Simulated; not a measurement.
# Se2Na2Cu2, r2SCAN with spin-orbit coupling: a self-consistent calculation at fixed positions

Program: an electronic-structure code (development build), plane waves with its own PAW datasets. The cell is strained, with displaced atoms. It was generated, and needn't be a real material.

## Input

Lengths are in Å, energies in eV and positions fractional. Keys for the starting density, mixing and convergence are left out.

```yaml
crystal:
  lattice:
    - [4.216237, 0.001208, -0.049346]
    - [0.001208, 4.250766, 0.042203]
    - [-0.082083, 0.070201, 7.028818]
  atoms:
    - { symbol: Se, position: [0.257146, 0.239819, 0.735872] }
    - { symbol: Se, position: [0.751444, 0.760533, 0.282267] }
    - { symbol: Na, position: [0.254563, 0.259445, 0.156189] }
    - { symbol: Na, position: [0.750498, 0.745739, 0.852924] }
    - { symbol: Cu, position: [0.769652, 0.255562, 0.496824], spin: 1, spin_axis: [-0.01168, 0.00999, 0.99988] }
    - { symbol: Cu, position: [0.258413, 0.757694, 0.50458], spin: 1, spin_axis: [-0.01168, 0.00999, 0.99988] }
kpoints:
  mp_grid: { grid: [4, 4, 3], shift: [0.5, 0.5, 0.0] }
magnetization:
  noncollinear: true
  spin_orbit: true
scf:
  occupations: { method: fermi_dirac, width: 0.0103 }
hamiltonian:
  pseudopotentials: { kind: paw_fr }
  xc: r2scan
basis:
  ecutwfc: 500
```

## Result

- Free energy: -27189.9104 eV per cell, -4531.6517 eV per atom (its zero depends on the PAW datasets)
- Energy extrapolated to zero smearing: -27189.9104 eV per cell
- Valence electrons: 88
- k-points at the start of the run: 48
- Spin: spinor wavefunctions, with every site's spin moment under 0.01 μB

Electrons near each atom are the smooth valence density's integral over a sphere (radii in Å: Se 1.40, Na 1.40, Cu 1.40). The spheres may overlap, only waves up to 11 Å⁻¹ are summed, and the values aren't ionic charges.

| Atom | Electrons |
|---|---|
| Se 1 | 15.07 |
| Se 2 | 15.13 |
| Na 3 | 8.24 |
| Na 4 | 8.23 |
| Cu 5 | 18.34 |
| Cu 6 | 18.33 |

Long-wave Fourier components of the smooth valence density, as the integral over the cell of the density times exp(-iG·r), in electrons:

| h k l | d, Å | Re | Im |
|---|---|---|---|
| 0 0 1 | 7.026 | -30.7 | 0.15 |
| 0 1 0 | 4.250 | 1.30 | -0.01 |
| 1 0 0 | 4.215 | 0.49 | -0.10 |
| 0 1 1 | 3.669 | 11.0 | -0.81 |
| 1 0 -1 | 3.653 | -14.5 | -0.42 |
| 0 1 -1 | 3.605 | -12.4 | -1.23 |
| 1 0 1 | 3.578 | 11.9 | -1.46 |
| 0 0 2 | 3.513 | 3.47 | 2.64 |
| 1 1 0 | 2.994 | -6.08 | -2.75 |
| 1 -1 0 | 2.992 | 5.84 | 0.80 |
| 1 -1 -1 | 2.783 | 30.6 | -1.12 |
| 1 1 -1 | 2.757 | -33.8 | 3.60 |
| 1 1 1 | 2.752 | -30.8 | 3.84 |
| 0 1 2 | 2.735 | -17.3 | 1.61 |

This state isn't known to be the ground state.
